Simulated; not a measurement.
# Nd2Cr2As2H2, PBE: a self-consistent calculation at fixed positions

Program: an electronic-structure code (development build), plane waves with its own PAW datasets. The cell is a known structure type with other elements put in, then strained and with its atoms displaced. It was generated, and needn't be a real material.

## Input

Lengths are in Å, energies in eV and positions fractional. Keys for the starting density, mixing and convergence are left out.

```yaml
crystal:
  lattice:
    - [4.119492, -0.02591, -0.027779]
    - [-0.02591, 3.895994, -0.017389]
    - [-0.062107, -0.038878, 9.036215]
  atoms:
    - { symbol: Nd, position: [0.22314, 0.260666, 0.14312] }
    - { symbol: Nd, position: [0.758875, 0.737378, 0.859922] }
    - { symbol: Cr, position: [0.760055, 0.228833, 0.500892] }
    - { symbol: Cr, position: [0.261916, 0.74193, 0.506349] }
    - { symbol: As, position: [0.271012, 0.234555, 0.658849] }
    - { symbol: As, position: [0.763912, 0.766009, 0.340135] }
    - { symbol: H, position: [0.755475, 0.246107, 0.003785] }
    - { symbol: H, position: [0.235425, 0.765843, 0.01486] }
kpoints:
  mp_grid: { grid: [5, 5, 2], shift: [0.5, 0.0, 0.0] }
magnetization:
  spin_polarized: false
scf:
  occupations: { method: fermi_dirac }
  lower_state_search: "off"
hamiltonian:
  pseudopotentials: { kind: paw }
  xc: pbe
basis:
  ecutwfc: 420
```

## Result

- Free energy: -31161.9100 eV per cell, -3895.2387 eV per atom (its zero depends on the PAW datasets)
- Energy extrapolated to zero smearing: -31161.1994 eV per cell
- Valence electrons: 88
- k-points at the start of the run: 26
- Spin: not polarised

Electrons near each atom are the smooth valence density's integral over a sphere (radii in Å: Nd 1.40, Cr 1.40, As 1.40, H 0.66). The spheres may overlap, only waves up to 11 Å⁻¹ are summed, and the values aren't ionic charges.

| Atom | Electrons |
|---|---|
| Nd 1 | 11.49 |
| Nd 2 | 11.47 |
| Cr 3 | 13.48 |
| Cr 4 | 13.47 |
| As 5 | 14.34 |
| As 6 | 14.30 |
| H 7 | 0.67 |
| H 8 | 0.68 |

Long-wave Fourier components of the smooth valence density, as its integral over the cell times exp(-iG·r), in electrons:

| h k l | d, Å | Re | Im |
|---|---|---|---|
| 0 0 1 | 9.035 | -24.2 | 0.29 |
| 0 0 2 | 4.518 | 10.5 | -1.26 |
| 1 0 0 | 4.119 | 1.50 | 0.18 |
| 0 1 0 | 3.896 | 2.05 | 0.06 |
| 1 0 -1 | 3.767 | -4.96 | 3.12 |
| 1 0 1 | 3.729 | 8.39 | -2.69 |
| 0 1 -1 | 3.589 | -8.83 | 0.22 |
| 0 1 1 | 3.566 | 3.46 | -0.03 |
| 1 0 -2 | 3.065 | 32.1 | -1.18 |
| 1 0 2 | 3.023 | -31.9 | 1.46 |
| 0 0 3 | 3.012 | -8.96 | 1.55 |
| 0 1 -2 | 2.963 | 30.0 | 0.19 |
| 0 1 2 | 2.937 | -29.3 | 0.11 |
| 1 -1 0 | 2.849 | 12.0 | 1.33 |

This state isn't known to be the ground state.
